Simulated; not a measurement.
# Eu2Lu2Cu2Te6, a composed functional: a self-consistent calculation at fixed positions

Program: an electronic-structure code (development build), plane waves with its own PAW datasets. The cell is strained, with displaced atoms. It was generated, and needn't be a real material.

## Input

Lengths are in Å, energies in eV and positions fractional. Keys for the starting density, mixing and convergence are left out.

```yaml
crystal:
  lattice:
    - [4.341049, -6.4e-05, 0.000573]
    - [2.17063, -7.230936, 0.000935]
    - [-0.001484, 0.001008, -11.267679]
  atoms:
    - { symbol: Eu, position: [0.741205, 0.5072, 0.755825] }
    - { symbol: Eu, position: [0.203104, 0.520908, 0.246796] }
    - { symbol: Lu, position: [0.027214, 0.00921, 0.004675] }
    - { symbol: Lu, position: [0.979993, 0.988711, 0.50188] }
    - { symbol: Cu, position: [0.464508, 0.064744, 0.760166] }
    - { symbol: Cu, position: [0.484763, 0.97326, 0.242171] }
    - { symbol: Te, position: [0.042271, 0.857055, 0.77741] }
    - { symbol: Te, position: [0.90363, 0.148464, 0.24173] }
    - { symbol: Te, position: [0.312696, 0.270424, 0.942952] }
    - { symbol: Te, position: [0.612384, 0.7363, 0.435509] }
    - { symbol: Te, position: [0.615509, 0.708722, 0.056059] }
    - { symbol: Te, position: [0.353387, 0.278511, 0.562672] }
kpoints:
  mp_grid: { grid: [4, 3, 2], shift: [0.0, 0.5, 0.5] }
magnetization:
  spin_polarized: false
scf:
  occupations: { method: fermi_dirac }
  lower_state_search: standard
hamiltonian:
  pseudopotentials: { kind: paw }
  xc: { exchange: r2scan, correlation: pbesol }
basis:
  ecutwfc: 500
```

## Result

- Free energy: -102391.7910 eV per cell, -8532.6492 eV per atom (its zero depends on the PAW datasets)
- Energy extrapolated to zero smearing: -102391.6414 eV per cell
- Valence electrons: 218
- k-points at the start of the run: 12
- Spin: not polarised

Electrons near each atom are the smooth valence density's integral over a sphere (radii in Å: Eu 1.40, Lu 1.40, Cu 1.40, Te 1.40). The spheres may overlap, only waves up to 11 Å⁻¹ are summed, and the values aren't ionic charges.

| Atom | Electrons |
|---|---|
| Eu 1 | 14.65 |
| Eu 2 | 14.66 |
| Lu 3 | 22.91 |
| Lu 4 | 22.74 |
| Cu 5 | 18.51 |
| Cu 6 | 18.52 |
| Te 7 | 14.34 |
| Te 8 | 14.37 |
| Te 9 | 14.33 |
| Te 10 | 14.26 |
| Te 11 | 14.21 |
| Te 12 | 14.21 |

Long-wave Fourier components of the smooth valence density, as its integral over the cell times exp(-iG·r), in electrons:

| h k l | d, Å | Re | Im |
|---|---|---|---|
| 0 0 1 | 11.268 | 6.95 | -0.72 |
| 0 1 0 | 7.231 | 58.6 | -1.68 |
| 0 1 -1 | 6.086 | -8.05 | -0.88 |
| 0 1 1 | 6.085 | 10.9 | -3.46 |
| 0 0 2 | 5.634 | -5.36 | 2.67 |
| 0 1 -2 | 4.444 | 18.7 | 0.45 |
| 0 1 2 | 4.444 | 8.79 | 4.21 |
| 1 1 0 | 4.158 | -4.58 | -4.53 |
| 1 0 0 | 4.158 | 1.53 | -6.82 |
| 1 1 -1 | 3.901 | 6.46 | -8.59 |
| 1 0 -1 | 3.901 | 1.38 | -6.94 |
| 1 0 1 | 3.900 | 4.28 | -7.59 |
| 1 1 1 | 3.900 | -7.69 | -13.4 |
| 0 0 3 | 3.756 | -12.0 | 0.41 |

This state isn't known to be the ground state.
